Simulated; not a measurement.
# Yb2Pb6, r2SCAN +U: a self-consistent calculation at fixed positions

Program: an electronic-structure code (development build), plane waves with its own PAW datasets. The cell is disordered. It was generated, and needn't be a real material.

## Input

Lengths are in Å, energies in eV and positions fractional. Keys for the starting density, mixing and convergence are left out.

```yaml
crystal:
  lattice:
    - [6.504015, 0.123613, -0.440863]
    - [0.278272, 5.644326, 0.43912]
    - [0.410419, 0.027417, 6.556199]
  atoms:
    - { symbol: Yb, position: [0.267983, 0.638796, 0.477525] }
    - { symbol: Yb, position: [0.467301, 0.189286, 0.194736] }
    - { symbol: Pb, position: [0.843449, 0.957082, 0.482963] }
    - { symbol: Pb, position: [0.115393, 0.541243, 0.948008] }
    - { symbol: Pb, position: [0.686965, 0.685621, 0.078778] }
    - { symbol: Pb, position: [0.741318, 0.452665, 0.592499] }
    - { symbol: Pb, position: [0.468311, 0.032247, 0.734235] }
    - { symbol: Pb, position: [0.01437, 0.037709, 0.059419] }
kpoints:
  mp_grid: { grid: [3, 3, 3], shift: [0.5, 0.5, 0.0] }
magnetization:
  spin_polarized: false
scf:
  occupations: { method: fermi_dirac, width: 0.134 }
hamiltonian:
  pseudopotentials: { kind: paw }
  xc: r2scan
  hubbard:
    projectors: all-electron-ortho-atomic
    sites: [{ species: Yb, l: f, u_eff: 4.34 }]
basis:
  ecutwfc: 500
```

## Result

- Free energy: -99137.0236 eV per cell, -12392.1279 eV per atom (its zero depends on the PAW datasets)
- Energy extrapolated to zero smearing: -99136.9054 eV per cell
- Valence electrons: 132
- k-points at the start of the run: 14
- Spin: not polarised

Electrons near each atom are the smooth valence density's integral over a sphere (radii in Å: Yb 1.40, Pb 1.40). The spheres may overlap, only waves up to 11 Å⁻¹ are summed, and the values aren't ionic charges.

| Atom | Electrons |
|---|---|
| Yb 1 | 22.06 |
| Yb 2 | 22.11 |
| Pb 3 | 12.17 |
| Pb 4 | 12.12 |
| Pb 5 | 12.10 |
| Pb 6 | 12.08 |
| Pb 7 | 12.10 |
| Pb 8 | 12.12 |

Eigenvalues of the Hubbard occupation matrices (for one spin):

- Yb 1 4f: 0.99 0.99 1.00 1.00 1.00 1.00 1.00
- Yb 2 4f: 0.99 0.99 1.00 1.00 1.00 1.00 1.00

Long-wave Fourier components of the smooth valence density, as its integral over the cell times exp(-iG·r), in electrons:

| h k l | d, Å | Re | Im |
|---|---|---|---|
| 0 0 1 | 6.545 | -4.12 | -12.4 |
| 1 0 0 | 6.507 | -13.1 | -4.35 |
| 0 1 0 | 5.637 | 1.19 | 4.75 |
| 1 0 -1 | 4.639 | 7.73 | -6.12 |
| 1 0 1 | 4.591 | 2.00 | 10.2 |
| 0 1 1 | 4.463 | 0.38 | -19.1 |
| 1 1 0 | 4.400 | -1.06 | 25.2 |
| 1 -1 0 | 4.133 | -9.86 | -6.15 |
| 0 1 -1 | 4.102 | 16.8 | -6.20 |
| 1 1 1 | 3.756 | -10.8 | -9.62 |
| 1 -1 -1 | 3.609 | 22.6 | 2.92 |
| 1 1 -1 | 3.555 | -39.4 | -5.57 |
| 1 -1 1 | 3.391 | 8.17 | -26.5 |
| 0 0 2 | 3.273 | 23.5 | -21.2 |

This state isn't known to be the ground state.
